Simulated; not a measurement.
# Fe2B2F6, PBE +U: a self-consistent calculation at fixed positions

Program: an electronic-structure code (development build), plane waves with its own PAW datasets. The cell is a known structure type with other elements put in, then strained and with its atoms displaced. It was generated, and needn't be a real material.

## Input

Lengths are in Å, energies in eV and positions fractional. Keys for the starting density, mixing and convergence are left out.

```yaml
crystal:
  lattice:
    - [4.995157, -0.023307, -0.021969]
    - [-2.517763, 4.33023, -0.038321]
    - [-0.009478, -2.938483, 5.244957]
  atoms:
    - { symbol: Fe, position: [0.000653, 0.005459, 0.004828] }
    - { symbol: Fe, position: [0.49652, 0.999797, 0.507187] }
    - { symbol: B, position: [0.244105, 0.497538, 0.7537] }
    - { symbol: B, position: [0.751466, 0.505322, 0.246344] }
    - { symbol: F, position: [0.540865, 0.490023, 0.745415] }
    - { symbol: F, position: [0.251373, 0.803244, 0.753484] }
    - { symbol: F, position: [0.958092, 0.209586, 0.756205] }
    - { symbol: F, position: [0.44314, 0.491086, 0.249721] }
    - { symbol: F, position: [0.745261, 0.196906, 0.246478] }
    - { symbol: F, position: [0.03565, 0.787648, 0.244814] }
kpoints:
  mp_grid: { grid: [4, 5, 4], shift: [0.5, 0.5, 0.0] }
magnetization:
  spin_polarized: true
scf:
  occupations: { method: cold, width: 0.0665 }
hamiltonian:
  pseudopotentials: { kind: paw }
  xc: pbe
  hubbard:
    projectors: all-electron-ortho-atomic
    sites: [{ species: Fe, l: d, u_eff: 3.64 }]
basis:
  ecutwfc: 420
```

## Result

- Free energy: -14113.4051 eV per cell, -1411.3405 eV per atom (its zero depends on the PAW datasets)
- Energy extrapolated to zero smearing: -14113.4044 eV per cell
- Valence electrons: 80
- k-points at the start of the run: 40
- Spin: collinear
- Total spin moment of the cell: about 4.8 μB

Electrons near each atom are the smooth valence density's integral over a sphere (radii in Å: Fe 1.40, B 1.15, F 0.96). The spheres may overlap, only waves up to 11 Å⁻¹ are summed, and the values aren't ionic charges. The spin moments are the program's own, from other spheres that don't overlap.

| Atom | Electrons | Spin moment, μB |
|---|---|---|
| Fe 1 | 15.37 | 2.61 |
| Fe 2 | 15.33 | 2.63 |
| B 3 | 4.06 | -0.13 |
| B 4 | 4.09 | -0.12 |
| F 5 | 6.76 | -0.01 |
| F 6 | 6.75 | -0.01 |
| F 7 | 6.80 | -0.01 |
| F 8 | 6.77 | -0.01 |
| F 9 | 6.74 | -0.01 |
| F 10 | 6.81 | -0.01 |

Long-wave Fourier components of the smooth valence density, as its integral over the cell times exp(-iG·r), in electrons:

| h k l | d, Å | Re | Im |
|---|---|---|---|
| 0 0 1 | 5.211 | 0.69 | 0.21 |
| 0 1 -1 | 4.186 | -0.10 | -0.80 |
| 1 -1 0 | 4.179 | 0.01 | -0.09 |
| 1 0 0 | 4.131 | 0.04 | -0.69 |
| 1 0 -1 | 3.802 | 17.6 | 1.22 |
| 1 -1 1 | 3.801 | 17.5 | -0.40 |
| 0 1 0 | 3.743 | 17.4 | -1.07 |
| 0 1 -2 | 2.931 | 29.1 | 1.60 |
| 1 -1 -1 | 2.899 | 28.4 | 1.68 |
| 1 0 1 | 2.867 | 29.8 | -0.76 |
| 0 0 2 | 2.606 | -9.99 | -1.84 |
| 1 0 -2 | 2.553 | -0.37 | -0.65 |
| 1 -1 2 | 2.542 | -0.75 | 0.31 |
| 0 1 1 | 2.505 | 0.53 | -0.15 |

This state isn't known to be the ground state.
